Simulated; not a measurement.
# CaTe, a composed functional: a self-consistent calculation at fixed positions

Program: an electronic-structure code (development build), plane waves with its own PAW datasets. The cell is a known structure type with other elements put in, at an estimated volume. It was generated, and needn't be a real material.

## Input

Lengths are in Å, energies in eV and positions fractional. Keys for the starting density, mixing and convergence are left out.

```yaml
crystal:
  lattice:
    - [0.0, 3.167589, 3.167589]
    - [3.167589, 0.0, 3.167589]
    - [3.167589, 3.167589, 0.0]
  atoms:
    - { symbol: Ca, position: [0.0, 0.0, 0.0] }
    - { symbol: Te, position: [0.5, 0.5, 0.5] }
kpoints:
  mp_grid: { grid: [3, 3, 3], shift: [0, 0, 0] }
magnetization:
  spin_polarized: false
scf:
  occupations: { method: fermi_dirac, width: 0.0822 }
hamiltonian:
  pseudopotentials: { kind: paw }
  xc:
    exchange: hjs_pbesol
    correlation: pbesol
    exx: { coeff: 0.242, omega: 0.2 }
basis:
  ecutwfc: 420
```

## Result

The hybrid ran on the mesh above. Its free energy and density were then corrected to a 5×5×5 mesh, by adding the change that a PBEsol run showed between the two meshes.

- Free energy: -8730.9796 eV per cell, -4365.4898 eV per atom (its zero depends on the PAW datasets)
- Valence electrons: 26
- k-points at the start of the run: 4
- Spin: not polarised

Electrons near each atom are the smooth valence density's integral over a sphere (radii in Å: Ca 1.40, Te 1.40). The spheres may overlap, only waves up to 11 Å⁻¹ are summed, and the values aren't ionic charges.

| Atom | Electrons |
|---|---|
| Ca 1 | 8.36 |
| Te 2 | 14.26 |

Long-wave Fourier components of the smooth valence density, as its integral over the cell times exp(-iG·r), in electrons:

| h k l | d, Å | Re | Im |
|---|---|---|---|
| 0 0 1 | 3.658 | -4.61 | 0.00 |
| 0 1 0 | 3.658 | -4.61 | 0.00 |
| 1 0 0 | 3.658 | -4.61 | 0.00 |
| 1 1 1 | 3.658 | -4.61 | 0.00 |
| 0 1 1 | 3.168 | 15.7 | 0.00 |
| 1 0 1 | 3.168 | 15.7 | 0.00 |
| 1 1 0 | 3.168 | 15.7 | 0.00 |
| 0 1 -1 | 2.240 | 11.0 | 0.00 |
| 1 0 -1 | 2.240 | 11.0 | 0.00 |
| 1 1 2 | 2.240 | 11.0 | 0.00 |
| 1 2 1 | 2.240 | 11.0 | 0.00 |
| 1 -1 0 | 2.240 | 11.0 | 0.00 |
| 2 1 1 | 2.240 | 11.0 | 0.00 |
| 1 1 -1 | 1.910 | -2.19 | 0.00 |

This state isn't known to be the ground state.
